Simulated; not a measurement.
# As4Lu4Ge4, LDA: a self-consistent calculation at fixed positions

Program: an electronic-structure code (development build), plane waves with its own PAW datasets. The cell is a known structure type with other elements put in, then strained and with its atoms displaced. It was generated, and needn't be a real material.

## Input

Lengths are in Å, energies in eV and positions fractional. Keys for the starting density, mixing and convergence are left out.

```yaml
crystal:
  lattice:
    - [6.866024, -0.007449, -0.021844]
    - [-0.004684, 4.399898, -0.003715]
    - [-0.024666, -0.006671, 7.889789]
  atoms:
    - { symbol: As, position: [0.337782, 0.226582, 0.432304] }
    - { symbol: As, position: [0.157357, 0.74268, 0.933703] }
    - { symbol: As, position: [0.843902, 0.236081, 0.066595] }
    - { symbol: As, position: [0.662112, 0.757435, 0.562288] }
    - { symbol: Lu, position: [0.998828, 0.259096, 0.685919] }
    - { symbol: Lu, position: [0.503643, 0.755234, 0.184892] }
    - { symbol: Lu, position: [0.490676, 0.2391, 0.811217] }
    - { symbol: Lu, position: [0.014717, 0.75551, 0.31415] }
    - { symbol: Ge, position: [0.207865, 0.251037, 0.120067] }
    - { symbol: Ge, position: [0.276652, 0.743353, 0.623323] }
    - { symbol: Ge, position: [0.709251, 0.243971, 0.377296] }
    - { symbol: Ge, position: [0.777923, 0.750314, 0.885813] }
kpoints:
  mp_grid: { grid: [3, 4, 3], shift: [0.5, 0.0, 0.0] }
magnetization:
  spin_polarized: false
scf:
  occupations: { method: gaussian, width: 0.1445 }
  lower_state_search: "off"
hamiltonian:
  pseudopotentials: { kind: paw }
  xc: lda
basis:
  ecutwfc: 420
```

## Result

- Free energy: -93933.9997 eV per cell, -7827.8333 eV per atom (its zero depends on the PAW datasets)
- Energy extrapolated to zero smearing: -93933.9663 eV per cell
- Valence electrons: 216
- k-points at the start of the run: 19
- Spin: not polarised

Electrons near each atom are the smooth valence density's integral over a sphere (radii in Å: As 1.40, Lu 1.40, Ge 1.40). The spheres may overlap, only waves up to 11 Å⁻¹ are summed, and the values aren't ionic charges.

| Atom | Electrons |
|---|---|
| As 1 | 14.16 |
| As 2 | 14.17 |
| As 3 | 14.17 |
| As 4 | 14.11 |
| Lu 5 | 22.92 |
| Lu 6 | 22.92 |
| Lu 7 | 22.91 |
| Lu 8 | 22.93 |
| Ge 9 | 13.09 |
| Ge 10 | 13.07 |
| Ge 11 | 13.05 |
| Ge 12 | 13.04 |

Long-wave Fourier components of the smooth valence density, as its integral over the cell times exp(-iG·r), in electrons:

| h k l | d, Å | Re | Im |
|---|---|---|---|
| 0 0 1 | 7.890 | 0.29 | -0.56 |
| 1 0 0 | 6.866 | 0.94 | -2.83 |
| 1 0 -1 | 5.196 | -0.91 | 0.82 |
| 1 0 1 | 5.163 | -0.28 | 0.86 |
| 0 1 0 | 4.400 | 4.39 | 0.23 |
| 0 0 2 | 3.945 | -20.4 | -0.24 |
| 0 1 -1 | 3.845 | -23.7 | 3.19 |
| 0 1 1 | 3.840 | 22.4 | -2.16 |
| 1 -1 0 | 3.708 | -3.34 | 1.35 |
| 1 1 0 | 3.701 | -3.29 | 0.84 |
| 2 0 0 | 3.433 | 17.4 | -5.12 |
| 1 0 -2 | 3.430 | 12.0 | 4.37 |
| 1 0 2 | 3.411 | -10.2 | 1.29 |
| 1 -1 -1 | 3.358 | -1.85 | 3.64 |

This state isn't known to be the ground state.
